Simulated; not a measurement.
# Tl4I4Se4, r2SCAN: a self-consistent calculation at fixed positions

Program: an electronic-structure code (development build), plane waves with its own PAW datasets. The cell is a known structure type with other elements put in, at an estimated volume. It was generated, and needn't be a real material.

## Input

Lengths are in Å, energies in eV and positions fractional. Keys for the starting density, mixing and convergence are left out.

```yaml
crystal:
  lattice:
    - [8.757318, 0.0, 0.0]
    - [0.0, 4.249918, 0.0]
    - [0.0, 0.0, 10.647703]
  atoms:
    - { symbol: Tl, position: [0.87147, 0.25, 0.37255] }
    - { symbol: Tl, position: [0.62853, 0.75, 0.87255] }
    - { symbol: Tl, position: [0.37147, 0.25, 0.12745] }
    - { symbol: Tl, position: [0.12853, 0.75, 0.62745] }
    - { symbol: I, position: [0.01489, 0.75, 0.17185] }
    - { symbol: I, position: [0.48511, 0.25, 0.67185] }
    - { symbol: I, position: [0.51489, 0.75, 0.32815] }
    - { symbol: I, position: [0.98511, 0.25, 0.82815] }
    - { symbol: Se, position: [0.1694, 0.25, 0.4485] }
    - { symbol: Se, position: [0.3306, 0.75, 0.9485] }
    - { symbol: Se, position: [0.6694, 0.25, 0.0515] }
    - { symbol: Se, position: [0.8306, 0.75, 0.5515] }
kpoints:
  mp_grid: { grid: [2, 4, 2], shift: [0.0, 0.0, 0.0] }
magnetization:
  spin_polarized: false
scf:
  occupations: { method: fermi_dirac, width: 0.0384 }
  lower_state_search: "off"
hamiltonian:
  pseudopotentials: { kind: paw }
  xc: r2scan
basis:
  ecutwfc: 500
```

## Result

- Free energy: -97858.9623 eV per cell, -8154.9135 eV per atom (its zero depends on the PAW datasets)
- Energy extrapolated to zero smearing: -97858.9462 eV per cell
- Valence electrons: 184
- k-points at the start of the run: 12
- Spin: not polarised

Electrons near each atom are the smooth valence density's integral over a sphere (radii in Å: Tl 1.40, I 1.40, Se 1.40). The spheres may overlap, only waves up to 11 Å⁻¹ are summed, and the values aren't ionic charges.

| Atom | Electrons |
|---|---|
| Tl 1 | 11.11 |
| Tl 2 | 11.11 |
| Tl 3 | 11.11 |
| Tl 4 | 11.11 |
| I 5 | 15.02 |
| I 6 | 15.02 |
| I 7 | 15.02 |
| I 8 | 15.02 |
| Se 9 | 14.86 |
| Se 10 | 14.86 |
| Se 11 | 14.86 |
| Se 12 | 14.86 |

Long-wave Fourier components of the smooth valence density, as its integral over the cell times exp(-iG·r), in electrons:

| h k l | d, Å | Re | Im |
|---|---|---|---|
| 1 0 1 | 6.764 | -20.0 | 0.00 |
| 1 0 -1 | 6.764 | -20.0 | 0.00 |
| 0 0 2 | 5.324 | 12.0 | 0.00 |
| 1 0 2 | 4.549 | -3.36 | 0.00 |
| 1 0 -2 | 4.549 | 3.36 | 0.00 |
| 2 0 0 | 4.379 | 21.8 | 0.00 |
| 2 0 1 | 4.050 | 3.49 | 0.00 |
| 2 0 -1 | 4.050 | -3.49 | 0.00 |
| 0 1 1 | 3.947 | 2.54 | 0.00 |
| 0 1 -1 | 3.947 | -2.54 | 0.00 |
| 1 1 1 | 3.599 | 25.7 | 0.00 |
| 1 1 -1 | 3.599 | 25.7 | 0.00 |
| 1 -1 1 | 3.599 | -25.7 | 0.00 |
| 1 -1 -1 | 3.599 | -25.7 | 0.00 |

This state isn't known to be the ground state.
